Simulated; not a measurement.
# SbZnYb, a composed functional: a self-consistent calculation at fixed positions

Program: an electronic-structure code (development build), plane waves with its own PAW datasets. The cell is a known structure type with other elements put in, then strained and with its atoms displaced. It was generated, and needn't be a real material.

## Input

Lengths are in Å, energies in eV and positions fractional. Keys for the starting density, mixing and convergence are left out.

```yaml
crystal:
  lattice:
    - [0.268045, 3.198069, 3.213696]
    - [3.425504, 0.137603, 3.344138]
    - [3.436367, 3.339375, 0.126739]
  atoms:
    - { symbol: Sb, position: [0.003309, 0.017252, 0.993767] }
    - { symbol: Zn, position: [0.252562, 0.242277, 0.261466] }
    - { symbol: Yb, position: [0.491421, 0.503663, 0.514212] }
kpoints:
  mp_grid: { grid: [5, 5, 5], shift: [0.5, 0.0, 0.5] }
magnetization:
  spin_polarized: false
scf:
  occupations: { method: gaussian, width: 0.1142 }
  lower_state_search: "off"
hamiltonian:
  pseudopotentials: { kind: paw }
  xc: { exchange: { slater: 0.68, b88: 0.32 }, correlation: lyp }
basis:
  ecutwfc: 420
```

## Result

- Free energy: -23178.2239 eV per cell, -7726.0746 eV per atom (its zero depends on the PAW datasets)
- Energy extrapolated to zero smearing: -23178.2174 eV per cell
- Valence electrons: 51
- k-points at the start of the run: 63
- Spin: not polarised

Electrons near each atom are the smooth valence density's integral over a sphere (radii in Å: Sb 1.40, Zn 1.40, Yb 1.40). The spheres may overlap, only waves up to 11 Å⁻¹ are summed, and the values aren't ionic charges.

| Atom | Electrons |
|---|---|
| Sb 1 | 13.25 |
| Zn 2 | 11.54 |
| Yb 3 | 22.20 |

Long-wave Fourier components of the smooth valence density, as its integral over the cell times exp(-iG·r), in electrons:

| h k l | d, Å | Re | Im |
|---|---|---|---|
| 1 1 1 | 3.937 | -7.71 | 9.72 |
| 0 0 1 | 3.742 | -8.57 | -7.31 |
| 0 1 0 | 3.724 | -7.54 | -10.1 |
| 1 0 0 | 3.530 | -7.95 | -10.3 |
| 0 1 1 | 3.280 | 17.8 | -2.39 |
| 1 1 0 | 3.208 | 17.6 | -1.00 |
| 1 0 1 | 3.191 | 17.6 | 0.30 |
| 1 1 2 | 2.392 | 28.3 | -3.24 |
| 1 2 1 | 2.390 | 28.3 | -2.47 |
| 0 1 -1 | 2.269 | 27.0 | 0.74 |
| 2 1 1 | 2.255 | 27.0 | -1.17 |
| 1 0 -1 | 2.208 | 26.3 | 1.87 |
| 1 -1 0 | 2.195 | 26.3 | 1.14 |
| 1 2 2 | 2.064 | -6.58 | -5.34 |

This state isn't known to be the ground state.
